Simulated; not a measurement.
# Cd2Cr4O8, PBE: a self-consistent calculation at fixed positions

Program: an electronic-structure code (development build), plane waves with its own PAW datasets. The cell is disordered. It was generated, and needn't be a real material.

## Input

Lengths are in Å, energies in eV and positions fractional. Keys for the starting density, mixing and convergence are left out.

```yaml
crystal:
  lattice:
    - [5.549777, 0.829549, 0.07531]
    - [-0.753971, 5.591718, -0.053679]
    - [0.253363, -0.152407, 5.738278]
  atoms:
    - { symbol: Cd, position: [0.660566, 0.753199, 0.989671] }
    - { symbol: Cd, position: [0.227401, 0.485364, 0.724005] }
    - { symbol: Cr, position: [0.896015, 0.031156, 0.648729] }
    - { symbol: Cr, position: [0.582523, 0.256744, 0.982539] }
    - { symbol: Cr, position: [0.803786, 0.47556, 0.443573] }
    - { symbol: Cr, position: [0.264089, 0.567264, 0.241743] }
    - { symbol: O, position: [0.182769, 0.222414, 0.025651] }
    - { symbol: O, position: [0.922824, 0.058143, 0.067085] }
    - { symbol: O, position: [0.107064, 0.167471, 0.328289] }
    - { symbol: O, position: [0.348167, 0.984833, 0.183224] }
    - { symbol: O, position: [0.960916, 0.845657, 0.286283] }
    - { symbol: O, position: [0.55784, 0.152351, 0.372751] }
    - { symbol: O, position: [0.940992, 0.443742, 0.035547] }
    - { symbol: O, position: [0.502213, 0.776904, 0.518221] }
kpoints:
  mp_grid: { grid: [3, 3, 3], shift: [0.0, 0.5, 0.0] }
magnetization:
  spin_polarized: false
scf:
  occupations: { method: fermi_dirac }
  lower_state_search: "off"
hamiltonian:
  pseudopotentials: { kind: paw }
  xc: pbe
basis:
  ecutwfc: 420
```

## Result

- Free energy: -34527.9252 eV per cell, -2466.2804 eV per atom (its zero depends on the PAW datasets)
- Energy extrapolated to zero smearing: -34527.5897 eV per cell
- Valence electrons: 144
- k-points at the start of the run: 14
- Spin: not polarised

Electrons near each atom are the smooth valence density's integral over a sphere (radii in Å: Cd 1.40, Cr 1.40, O 0.95). The spheres may overlap, only waves up to 11 Å⁻¹ are summed, and the values aren't ionic charges.

| Atom | Electrons |
|---|---|
| Cd 1 | 18.75 |
| Cd 2 | 18.69 |
| Cr 3 | 12.77 |
| Cr 4 | 13.03 |
| Cr 5 | 12.79 |
| Cr 6 | 12.92 |
| O 7 | 5.45 |
| O 8 | 5.44 |
| O 9 | 5.40 |
| O 10 | 5.37 |
| O 11 | 5.42 |
| O 12 | 5.33 |
| O 13 | 5.48 |
| O 14 | 5.35 |

Long-wave Fourier components of the smooth valence density, as the integral over the cell of the density times exp(-iG·r), in electrons:

| h k l | d, Å | Re | Im |
|---|---|---|---|
| 0 0 1 | 5.733 | 13.5 | -9.63 |
| 0 1 0 | 5.637 | -12.6 | -3.44 |
| 1 0 0 | 5.603 | 3.02 | 5.40 |
| 1 0 1 | 4.119 | -14.1 | 6.14 |
| 0 1 -1 | 4.107 | 0.95 | 5.12 |
| 1 1 0 | 4.007 | -4.87 | 9.82 |
| 1 -1 0 | 3.942 | 8.83 | 25.2 |
| 0 1 1 | 3.937 | 5.76 | -6.42 |
| 1 0 -1 | 3.904 | -9.67 | 3.47 |
| 1 -1 1 | 3.355 | -8.95 | 7.88 |
| 1 1 1 | 3.297 | -24.7 | 2.41 |
| 1 1 -1 | 3.272 | 1.00 | 0.85 |
| 1 -1 -1 | 3.150 | 27.9 | -5.92 |
| 0 0 2 | 2.866 | 10.6 | -4.86 |

This state isn't known to be the ground state. Spin polarisation was switched off, and a magnetic state may lie much lower.
